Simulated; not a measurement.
# Pb2O7N2F2As, RPBE: a self-consistent calculation at fixed positions

Program: an electronic-structure code (development build), plane waves with its own PAW datasets. The cell is a crystal's, with a point defect. It was generated, and needn't be a real material.

## Input

Lengths are in Å, energies in eV and positions fractional. Keys for the starting density, mixing and convergence are left out.

```yaml
crystal:
  lattice:
    - [-5.70411, 0.058077, -0.014153]
    - [0.013435, 0.052754, 4.980361]
    - [-0.077847, 7.931306, 2.5711]
  atoms:
    - { symbol: Pb, position: [0.992772, 0.109774, 0.7551] }
    - { symbol: Pb, position: [0.990108, 0.872038, 0.239125] }
    - { symbol: O, position: [0.475894, 0.294143, 0.762857] }
    - { symbol: O, position: [0.484973, 0.049252, 0.245843] }
    - { symbol: O, position: [0.300352, 0.668152, 0.619164] }
    - { symbol: O, position: [0.720659, 0.321015, 0.373334] }
    - { symbol: O, position: [0.714371, 0.659592, 0.622206] }
    - { symbol: O, position: [0.289864, 0.297999, 0.368742] }
    - { symbol: "N", position: [0.489765, 0.549091, 0.679929] }
    - { symbol: "N", position: [0.504263, 0.209551, 0.339066] }
    - { symbol: F, position: [0.740111, 0.766935, 0.980264] }
    - { symbol: F, position: [0.251594, 0.792042, 0.999574] }
    - { symbol: O, position: [0.993541, 0.266749, 0.004769] }
    - { symbol: As, position: [0.641549, 0.352722, 0.963866] }
kpoints:
  mp_grid: { grid: [3, 4, 3], shift: [0.5, 0.0, 0.0] }
magnetization:
  spin_polarized: false
scf:
  occupations: { method: fermi_dirac }
  lower_state_search: "off"
hamiltonian:
  pseudopotentials: { kind: paw }
  xc: rpbe
basis:
  ecutwfc: 420
```

## Result

- Free energy: -35067.7202 eV per cell, -2504.8372 eV per atom (its zero depends on the PAW datasets)
- Energy extrapolated to zero smearing: -35067.6395 eV per cell
- Valence electrons: 109
- k-points at the start of the run: 19
- Spin: not polarised

Electrons near each atom are the smooth valence density's integral over a sphere (radii in Å: Pb 1.40, O 0.95, N 1.02, F 0.96, As 1.40). The spheres may overlap, only waves up to 11 Å⁻¹ are summed, and the values aren't ionic charges.

| Atom | Electrons |
|---|---|
| Pb 1 | 11.71 |
| Pb 2 | 11.71 |
| O 3 | 6.06 |
| O 4 | 5.88 |
| O 5 | 5.90 |
| O 6 | 5.63 |
| O 7 | 5.68 |
| O 8 | 5.75 |
| N 9 | 6.37 |
| N 10 | 5.89 |
| F 11 | 6.65 |
| F 12 | 6.63 |
| O 13 | 5.53 |
| As 14 | 13.73 |

Long-wave Fourier components of the smooth valence density, as its integral over the cell times exp(-iG·r), in electrons:

| h k l | d, Å | Re | Im |
|---|---|---|---|
| 0 0 1 | 7.902 | 14.0 | 3.57 |
| 1 0 0 | 5.703 | -5.33 | 10.1 |
| 0 1 1 | 4.778 | 4.07 | -13.2 |
| 0 1 0 | 4.721 | 1.03 | -11.6 |
| 1 0 1 | 4.671 | 2.98 | 6.69 |
| 1 0 -1 | 4.579 | 7.63 | 11.3 |
| 0 0 2 | 3.951 | -4.55 | 6.62 |
| 1 1 1 | 3.664 | 22.6 | 6.97 |
| 1 -1 -1 | 3.661 | 8.96 | -15.5 |
| 1 -1 0 | 3.657 | 11.6 | -15.2 |
| 0 1 2 | 3.657 | 6.31 | 7.00 |
| 1 1 0 | 3.616 | 23.3 | 2.54 |
| 0 1 -1 | 3.582 | 2.85 | 10.7 |
| 1 0 2 | 3.280 | -10.1 | 3.30 |

This state isn't known to be the ground state.
